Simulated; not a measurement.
# Si6Cu3, a composed functional: a self-consistent calculation at fixed positions

Program: an electronic-structure code (development build), plane waves with its own PAW datasets. The cell is a known structure type with other elements put in, then strained and with its atoms displaced. It was generated, and needn't be a real material.

## Input

Lengths are in Å, energies in eV and positions fractional. Keys for the starting density, mixing and convergence are left out.

```yaml
crystal:
  lattice:
    - [4.679493, -0.001951, -0.022407]
    - [-2.341436, 3.982517, -0.033385]
    - [-0.031236, -0.071774, 6.575553]
  atoms:
    - { symbol: Si, position: [0.178331, 0.321161, 0.000967] }
    - { symbol: Si, position: [0.850363, 0.182589, 0.678665] }
    - { symbol: Si, position: [0.643367, 0.829013, 0.321185] }
    - { symbol: Si, position: [0.848918, 0.709031, 0.022458] }
    - { symbol: Si, position: [0.206786, 0.898883, 0.682894] }
    - { symbol: Si, position: [0.325313, 0.13827, 0.347055] }
    - { symbol: Cu, position: [0.457391, 0.9689, 0.998021] }
    - { symbol: Cu, position: [0.485092, 0.496641, 0.694944] }
    - { symbol: Cu, position: [0.997018, 0.472881, 0.32136] }
kpoints:
  mp_grid: { grid: [5, 5, 3], shift: [0.0, 0.5, 0.0] }
magnetization:
  spin_polarized: false
scf:
  occupations: { method: fermi_dirac, width: 0.0672 }
  lower_state_search: "off"
hamiltonian:
  pseudopotentials: { kind: paw }
  xc: { exchange: r2scan, correlation: pbesol }
basis:
  ecutwfc: 500
```

## Result

- Free energy: -23749.6808 eV per cell, -2638.8534 eV per atom (its zero depends on the PAW datasets)
- Energy extrapolated to zero smearing: -23749.6511 eV per cell
- Valence electrons: 81
- k-points at the start of the run: 38
- Spin: not polarised

Electrons near each atom are the smooth valence density's integral over a sphere (radii in Å: Si 1.40, Cu 1.40). The spheres may overlap, only waves up to 11 Å⁻¹ are summed, and the values aren't ionic charges.

| Atom | Electrons |
|---|---|
| Si 1 | 3.61 |
| Si 2 | 3.43 |
| Si 3 | 3.50 |
| Si 4 | 3.59 |
| Si 5 | 3.55 |
| Si 6 | 3.50 |
| Cu 7 | 18.90 |
| Cu 8 | 18.76 |
| Cu 9 | 18.70 |

Long-wave Fourier components of the smooth valence density, as its integral over the cell times exp(-iG·r), in electrons:

| h k l | d, Å | Re | Im |
|---|---|---|---|
| 0 0 1 | 6.574 | 4.50 | 0.76 |
| 1 -1 0 | 4.036 | -13.7 | 2.34 |
| 1 0 0 | 4.032 | -14.0 | -6.22 |
| 0 1 0 | 3.981 | -13.0 | -0.21 |
| 1 0 -1 | 3.467 | -16.7 | 22.6 |
| 1 -1 1 | 3.444 | -11.0 | 23.5 |
| 0 1 -1 | 3.439 | 25.5 | 4.98 |
| 1 -1 -1 | 3.435 | -13.3 | -28.0 |
| 1 0 1 | 3.408 | -12.5 | -29.6 |
| 0 1 1 | 3.372 | 23.0 | 4.27 |
| 0 0 2 | 3.287 | -6.41 | 2.42 |
| 1 0 -2 | 2.572 | -9.81 | -20.6 |
| 0 1 -2 | 2.563 | 29.2 | 5.62 |
| 1 -1 2 | 2.552 | -15.6 | -21.8 |

This state isn't known to be the ground state.
